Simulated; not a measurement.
# Zr2S2, PBE: a self-consistent calculation at fixed positions

Program: an electronic-structure code (development build), plane waves with its own PAW datasets. The cell is strained, with displaced atoms. It was generated, and needn't be a real material.

## Input

Lengths are in Å, energies in eV and positions fractional. Keys for the starting density, mixing and convergence are left out.

```yaml
crystal:
  lattice:
    - [3.575202, 0.051684, 0.085689]
    - [0.051684, 3.588597, 0.043457]
    - [0.152308, 0.077243, 6.172002]
  atoms:
    - { symbol: Zr, position: [0.921664, 0.50787, 0.219314] }
    - { symbol: Zr, position: [0.489286, 0.028382, 0.801206] }
    - { symbol: S, position: [0.979892, 0.479305, 0.707457] }
    - { symbol: S, position: [0.467642, 0.076138, 0.312455] }
kpoints:
  mp_grid: { grid: [5, 5, 3], shift: [0.5, 0.0, 0.5] }
magnetization:
  spin_polarized: false
scf:
  occupations: { method: fermi_dirac }
  lower_state_search: "off"
hamiltonian:
  pseudopotentials: { kind: paw }
  xc: pbe
basis:
  ecutwfc: 420
```

## Result

- Free energy: -10176.6322 eV per cell, -2544.1580 eV per atom (its zero depends on the PAW datasets)
- Energy extrapolated to zero smearing: -10176.5996 eV per cell
- Valence electrons: 36
- k-points at the start of the run: 38
- Spin: not polarised

Electrons near each atom are the smooth valence density's integral over a sphere (radii in Å: Zr 1.40, S 1.32). The spheres may overlap, only waves up to 11 Å⁻¹ are summed, and the values aren't ionic charges.

| Atom | Electrons |
|---|---|
| Zr 1 | 10.12 |
| Zr 2 | 10.05 |
| S 3 | 5.55 |
| S 4 | 5.60 |

Long-wave Fourier components of the smooth valence density, as its integral over the cell times exp(-iG·r), in electrons:

| h k l | d, Å | Re | Im |
|---|---|---|---|
| 0 0 1 | 6.165 | 1.88 | -0.13 |
| 0 1 0 | 3.587 | -0.48 | -3.00 |
| 1 0 0 | 3.571 | -0.79 | 2.65 |
| 1 0 1 | 3.157 | 1.84 | -5.38 |
| 0 1 1 | 3.132 | 1.01 | 7.16 |
| 0 0 2 | 3.083 | -14.8 | 1.91 |
| 0 1 -1 | 3.069 | 0.04 | -6.38 |
| 1 0 -1 | 3.027 | -2.92 | 6.34 |
| 1 1 0 | 2.567 | -12.7 | -1.47 |
| 1 -1 0 | 2.496 | -11.5 | -4.57 |
| 1 1 1 | 2.414 | -2.57 | -0.59 |
| 1 0 2 | 2.391 | 0.94 | -7.66 |
| 0 1 2 | 2.366 | 1.91 | 7.09 |
| 1 -1 1 | 2.328 | -3.05 | -1.02 |

This state isn't known to be the ground state.
